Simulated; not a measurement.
# K2F4H2, a composed functional: a self-consistent calculation at fixed positions

Program: an electronic-structure code (development build), plane waves with its own PAW datasets. The cell is a crystal's, with a point defect. It was generated, and needn't be a real material.

## Input

Lengths are in Å, energies in eV and positions fractional. Keys for the starting density, mixing and convergence are left out.

```yaml
crystal:
  lattice:
    - [-2.740675, 2.892316, 3.456483]
    - [2.790113, -2.880962, 3.488192]
    - [2.86795, 3.008237, -3.44703]
  atoms:
    - { symbol: K, position: [0.240756, 0.251639, 0.993896] }
    - { symbol: K, position: [0.720766, 0.742128, 0.980063] }
    - { symbol: F, position: [0.482052, 0.02069, 0.513658] }
    - { symbol: H, position: [0.985587, 0.491279, 0.479706] }
    - { symbol: F, position: [0.641489, 0.150861, 0.783776] }
    - { symbol: H, position: [0.124971, 0.346447, 0.511885] }
    - { symbol: F, position: [0.380748, 0.860742, 0.226872] }
    - { symbol: F, position: [0.847333, 0.663514, 0.517386] }
kpoints:
  mp_grid: { grid: [4, 4, 4], shift: [0.5, 0.5, 0.0] }
magnetization:
  spin_polarized: false
scf:
  occupations: { method: gaussian, width: 0.017 }
  lower_state_search: "off"
hamiltonian:
  pseudopotentials: { kind: paw }
  xc: { exchange: r2scan, correlation: pbe }
basis:
  ecutwfc: 500
```

## Result

- Free energy: -6340.8231 eV per cell, -792.6029 eV per atom (its zero depends on the PAW datasets)
- Energy extrapolated to zero smearing: -6340.8231 eV per cell
- Valence electrons: 48
- k-points at the start of the run: 32
- Spin: not polarised

Electrons near each atom are the smooth valence density's integral over a sphere (radii in Å: K 1.40, F 0.96, H 0.66). The spheres may overlap, only waves up to 11 Å⁻¹ are summed, and the values aren't ionic charges.

| Atom | Electrons |
|---|---|
| K 1 | 7.83 |
| K 2 | 7.84 |
| F 3 | 8.44 |
| H 4 | 0.62 |
| F 5 | 7.66 |
| H 6 | 0.65 |
| F 7 | 7.41 |
| F 8 | 6.75 |

Long-wave Fourier components of the smooth valence density, as its integral over the cell times exp(-iG·r), in electrons:

| h k l | d, Å | Re | Im |
|---|---|---|---|
| 1 0 0 | 4.501 | -10.4 | 4.40 |
| 0 1 -1 | 4.488 | -9.21 | -3.95 |
| 0 1 0 | 4.415 | 8.73 | 3.65 |
| 1 0 -1 | 4.354 | 8.61 | -4.13 |
| 0 0 1 | 4.173 | 1.27 | 2.05 |
| 1 -1 0 | 3.994 | -3.60 | -4.51 |
| 1 1 -1 | 3.472 | 13.4 | -0.67 |
| 1 -1 1 | 2.948 | 12.5 | 7.28 |
| 1 -1 -1 | 2.827 | 9.08 | 5.60 |
| 1 1 0 | 2.686 | -18.5 | -1.27 |
| 1 1 -2 | 2.653 | -17.9 | -1.51 |
| 0 2 -1 | 2.631 | -22.1 | 5.69 |
| 2 0 -1 | 2.610 | -21.5 | -5.68 |
| 1 0 1 | 2.494 | -8.52 | -2.36 |

This state isn't known to be the ground state.
